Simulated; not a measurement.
# Ti2As2Te2, a composed functional: a self-consistent calculation at fixed positions

Program: an electronic-structure code (development build), plane waves with its own PAW datasets. The cell is strained, with displaced atoms. It was generated, and needn't be a real material.

## Input

Lengths are in Å, energies in eV and positions fractional. Keys for the starting density, mixing and convergence are left out.

```yaml
crystal:
  lattice:
    - [0.025681, 5.340264, 0.104814]
    - [3.629839, 0.017481, -0.013796]
    - [1.85246, 2.551136, -6.385244]
  atoms:
    - { symbol: Ti, position: [0.121264, 0.559329, 0.775982], spin: 1.0 }
    - { symbol: Ti, position: [0.90887, 0.378308, 0.264169], spin: 1.0 }
    - { symbol: As, position: [0.255892, 0.004185, 0.990356] }
    - { symbol: As, position: [0.722536, 0.965377, 0.0114] }
    - { symbol: Te, position: [0.330472, 0.275257, 0.409043] }
    - { symbol: Te, position: [0.712019, 0.729698, 0.576481] }
kpoints:
  mp_grid: { grid: [2, 3, 2], shift: [0, 0, 0] }
magnetization:
  spin_polarized: true
scf:
  occupations: { method: fermi_dirac }
hamiltonian:
  pseudopotentials: { kind: paw }
  xc:
    exchange: hjs_pbesol
    correlation: pbesol
    exx: { coeff: 0.156, omega: 0.287 }
basis:
  ecutwfc: 420
```

## Result

The hybrid ran on the mesh above. Its free energy and density were then corrected to a 4×5×3 mesh, by adding the change that a PBEsol run showed between the two meshes.

- Free energy: -28437.5914 eV per cell, -4739.5986 eV per atom (its zero depends on the PAW datasets)
- Valence electrons: 86
- k-points at the start of the run: 8
- Spin: collinear, with every site's spin moment under 0.01 μB

Electrons near each atom are the smooth valence density's integral over a sphere (radii in Å: Ti 1.40, As 1.40, Te 1.40). The spheres may overlap, only waves up to 11 Å⁻¹ are summed, and the values aren't ionic charges.

| Atom | Electrons |
|---|---|
| Ti 1 | 10.80 |
| Ti 2 | 10.84 |
| As 3 | 14.17 |
| As 4 | 14.00 |
| Te 5 | 14.15 |
| Te 6 | 14.21 |

Long-wave Fourier components of the smooth valence density, as its integral over the cell times exp(-iG·r), in electrons:

| h k l | d, Å | Re | Im |
|---|---|---|---|
| 0 0 1 | 6.427 | 3.66 | -1.34 |
| 1 0 0 | 4.999 | 3.33 | -0.36 |
| 1 0 1 | 4.861 | 7.31 | -2.47 |
| 0 1 1 | 3.500 | 4.77 | 1.09 |
| 0 1 0 | 3.486 | 5.29 | -0.55 |
| 1 0 -1 | 3.408 | 3.00 | -3.49 |
| 1 0 2 | 3.278 | 2.60 | 3.39 |
| 0 0 2 | 3.213 | 15.9 | 4.50 |
| 1 1 1 | 3.015 | 1.72 | -2.12 |
| 1 -1 0 | 2.988 | 4.77 | 1.96 |
| 0 1 2 | 2.780 | 43.5 | 2.00 |
| 0 1 -1 | 2.759 | 35.5 | 3.38 |
| 1 1 0 | 2.746 | -23.4 | 1.07 |
| 1 -1 -1 | 2.739 | -12.4 | 1.90 |

This state isn't known to be the ground state.
